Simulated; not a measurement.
# PdS2Cr, revPBE0: a self-consistent calculation at fixed positions

Program: an electronic-structure code (development build), plane waves with its own PAW datasets. The cell is a known structure type with other elements put in, then strained and with its atoms displaced. It was generated, and needn't be a real material.

## Input

Lengths are in Å, energies in eV and positions fractional. Keys for the starting density, mixing and convergence are left out.

```yaml
crystal:
  lattice:
    - [3.266432, 0.019378, 0.008402]
    - [-1.616434, 2.833921, 0.043171]
    - [-1.610271, 1.051144, 6.956424]
  atoms:
    - { symbol: Pd, position: [0.168083, 0.853438, 0.496647] }
    - { symbol: S, position: [0.400379, 0.651795, 0.165887] }
    - { symbol: Cr, position: [0.998089, 0.992039, 0.997408] }
    - { symbol: S, position: [0.607927, 0.429441, 0.836153] }
kpoints:
  mp_grid: { grid: [4, 4, 2], shift: [0, 0, 0] }
magnetization:
  spin_polarized: false
scf:
  occupations: { method: fermi_dirac }
hamiltonian:
  pseudopotentials: { kind: paw }
  xc: revpbe0
basis:
  ecutwfc: 420
```

## Result

The hybrid ran on the mesh above. Its free energy and density were then corrected to a 6×6×3 mesh, by adding the change that a revPBE run showed between the two meshes.

- Free energy: -12165.6539 eV per cell, -3041.4135 eV per atom (its zero depends on the PAW datasets)
- Valence electrons: 44
- k-points at the start of the run: 20
- Spin: not polarised

Electrons near each atom are the smooth valence density's integral over a sphere (radii in Å: Pd 1.40, S 1.32, Cr 1.40). The spheres may overlap, only waves up to 11 Å⁻¹ are summed, and the values aren't ionic charges.

| Atom | Electrons |
|---|---|
| Pd 1 | 16.99 |
| S 2 | 5.63 |
| Cr 3 | 14.48 |
| S 4 | 5.67 |

Long-wave Fourier components of the smooth valence density, as its integral over the cell times exp(-iG·r), in electrons:

| h k l | d, Å | Re | Im |
|---|---|---|---|
| 0 0 1 | 6.942 | 1.48 | -0.17 |
| 0 0 2 | 3.471 | 20.1 | 0.93 |
| 1 0 0 | 2.828 | 10.8 | -9.50 |
| 0 1 0 | 2.804 | 12.3 | 10.2 |
| 1 -1 -1 | 2.797 | 10.3 | 8.73 |
| 0 1 1 | 2.765 | 3.11 | -8.42 |
| 1 0 -1 | 2.731 | 4.09 | 9.49 |
| 1 -1 0 | 2.712 | 5.41 | -10.1 |
| 1 0 1 | 2.519 | -0.36 | 8.97 |
| 1 -1 -2 | 2.491 | 0.54 | -10.4 |
| 0 1 -1 | 2.461 | -1.15 | -6.52 |
| 0 1 2 | 2.385 | 16.0 | 7.66 |
| 1 0 -2 | 2.328 | 14.4 | -8.39 |
| 1 -1 1 | 2.321 | 13.8 | 8.93 |

This state isn't known to be the ground state.
